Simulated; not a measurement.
# Hf8Co4, r2SCAN: a self-consistent calculation at fixed positions

Program: an electronic-structure code (development build), plane waves with its own PAW datasets. The cell is a slab in vacuum. It was generated, and needn't be a real material.

## Input

Lengths are in Å, energies in eV and positions fractional. Keys for the starting density, mixing and convergence are left out.

```yaml
crystal:
  lattice:
    - [8.119545, 0.0, 0.0]
    - [0.379856, 6.144465, 0.0]
    - [0.0, 0.0, 19.16873299]
  atoms:
    - { symbol: Hf, position: [0.67586, 0.955315, 0.55327744] }
    - { symbol: Hf, position: [0.171534, 0.504965, 0.44503535] }
    - { symbol: Hf, position: [0.839477, 0.457614, 0.55511868] }
    - { symbol: Hf, position: [0.332194, 0.00767, 0.44347295] }
    - { symbol: Co, position: [0.104148, 0.219149, 0.55632965] }
    - { symbol: Co, position: [0.601029, 0.245249, 0.44343046] }
    - { symbol: Co, position: [0.413162, 0.718827, 0.55656955] }
    - { symbol: Co, position: [0.912314, 0.743576, 0.44397929] }
    - { symbol: Hf, position: [0.090324, 0.836036, 0.55575781] }
    - { symbol: Hf, position: [0.581844, 0.622931, 0.44397398] }
    - { symbol: Hf, position: [0.429363, 0.327154, 0.55492039] }
    - { symbol: Hf, position: [0.924353, 0.12827, 0.44499728] }
kpoints:
  mp_grid: { grid: [3, 3, 1], shift: [0.0, 0.5, 0.0] }
magnetization:
  spin_polarized: false
scf:
  occupations: { method: fermi_dirac }
  lower_state_search: "off"
hamiltonian:
  pseudopotentials: { kind: paw }
  xc: r2scan
efield:
  axis: 3
  dipole_correction: true
  amplitude: 0.287
basis:
  ecutwfc: 500
```

## Result

- Free energy: -146378.4817 eV per cell, -12198.2068 eV per atom (its zero depends on the PAW datasets)
- Energy extrapolated to zero smearing: -146378.1973 eV per cell
- Valence electrons: 276
- k-points at the start of the run: 5
- Spin: not polarised

Electrons near each atom are the smooth valence density's integral over a sphere (radii in Å: Hf 1.40, Co 1.39). The spheres may overlap, only waves up to 11 Å⁻¹ are summed, and the values aren't ionic charges.

| Atom | Electrons |
|---|---|
| Hf 1 | 23.85 |
| Hf 2 | 23.86 |
| Hf 3 | 23.84 |
| Hf 4 | 23.81 |
| Co 5 | 16.82 |
| Co 6 | 16.86 |
| Co 7 | 16.77 |
| Co 8 | 16.82 |
| Hf 9 | 24.03 |
| Hf 10 | 24.05 |
| Hf 11 | 24.04 |
| Hf 12 | 24.04 |

Long-wave Fourier components of the smooth valence density, as its integral over the cell times exp(-iG·r), in electrons:

| h k l | d, Å | Re | Im |
|---|---|---|---|
| 0 0 1 | 19.169 | -256 | -0.63 |
| 0 0 2 | 9.584 | 202 | 0.91 |
| 1 0 0 | 8.104 | 0.29 | -0.88 |
| 1 0 1 | 7.464 | -0.37 | 0.75 |
| 1 0 -1 | 7.464 | -0.23 | 0.60 |
| 0 0 3 | 6.390 | -126 | -0.76 |
| 1 0 2 | 6.188 | 0.35 | -0.16 |
| 1 0 -2 | 6.188 | 0.29 | -0.12 |
| 0 1 0 | 6.144 | 0.26 | -1.29 |
| 0 1 1 | 5.851 | -0.49 | 1.52 |
| 0 1 -1 | 5.851 | -0.04 | 0.93 |
| 0 1 2 | 5.173 | 0.69 | -1.66 |
| 0 1 -2 | 5.173 | -0.12 | -0.46 |
| 1 1 0 | 5.048 | 8.47 | 0.07 |

This state isn't known to be the ground state.
